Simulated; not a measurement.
# Ga2Pt2Mn2, PBE with spin-orbit coupling: a self-consistent calculation at fixed positions

Program: an electronic-structure code (development build), plane waves with its own PAW datasets. The cell matches entry 1523336 of the Crystallography Open Database, at 1.003 times its volume per atom.

## Input

Lengths are in Å, energies in eV and positions fractional. Keys for the starting density, mixing and convergence are left out.

```yaml
crystal:
  lattice:
    - [4.331759, 0.0, 0.0]
    - [-2.165879, 3.751415, 0.0]
    - [0.0, 0.0, 5.580843]
  atoms:
    - { symbol: Ga, position: [0.3333, 0.6667, 0.75] }
    - { symbol: Ga, position: [0.6666, 0.3333, 0.25] }
    - { symbol: Pt, position: [0.3333, 0.6667, 0.25] }
    - { symbol: Pt, position: [0.6666, 0.3333, 0.75] }
    - { symbol: Mn, position: [0.0, 0.0, 0.0] }
    - { symbol: Mn, position: [0.0, 0.0, 0.5] }
kpoints:
  mp_grid: { grid: [5, 5, 3], shift: [0.0, 0.0, 0.0] }
magnetization:
  noncollinear: true
  spin_orbit: true
scf:
  occupations: { method: gaussian, width: 0.0113 }
hamiltonian:
  pseudopotentials: { kind: paw_fr }
  xc: pbe
basis:
  ecutwfc: 420
```

## Result

- Free energy: -40479.4421 eV per cell, -6746.5737 eV per atom (its zero depends on the PAW datasets)
- Energy extrapolated to zero smearing: -40479.4413 eV per cell
- Valence electrons: 92
- k-points at the start of the run: 18
- Spin: spinor wavefunctions, with every site's spin moment under 0.01 μB

Electrons near each atom are the smooth valence density's integral over a sphere (radii in Å: Ga 1.40, Pt 1.40, Mn 1.40). The spheres may overlap, only waves up to 11 Å⁻¹ are summed, and the values aren't ionic charges.

| Atom | Electrons |
|---|---|
| Ga 1 | 12.33 |
| Ga 2 | 12.33 |
| Pt 3 | 17.06 |
| Pt 4 | 17.06 |
| Mn 5 | 14.24 |
| Mn 6 | 14.24 |

Long-wave Fourier components of the smooth valence density, as its integral over the cell times exp(-iG·r), in electrons:

| h k l | d, Å | Re | Im |
|---|---|---|---|
| 0 1 0 | 3.751 | 0.42 | 0.00 |
| 1 -1 0 | 3.751 | 0.41 | -0.01 |
| 1 0 0 | 3.751 | 0.41 | -0.01 |
| 0 1 1 | 3.113 | 3.38 | 0.00 |
| 0 1 -1 | 3.113 | -3.38 | 0.00 |
| 1 -1 1 | 3.113 | 3.38 | 0.00 |
| 1 -1 -1 | 3.113 | -3.38 | 0.00 |
| 1 0 1 | 3.113 | -3.38 | 0.00 |
| 1 0 -1 | 3.113 | 3.38 | 0.00 |
| 0 0 2 | 2.790 | -17.8 | 0.00 |
| 0 1 2 | 2.239 | 31.7 | 0.00 |
| 0 1 -2 | 2.239 | 31.7 | 0.00 |
| 1 0 2 | 2.239 | 31.7 | 0.00 |
| 1 0 -2 | 2.239 | 31.7 | 0.00 |

A later search on this cell and these settings reached a state 443 meV per atom lower, so the state above isn't the ground state.
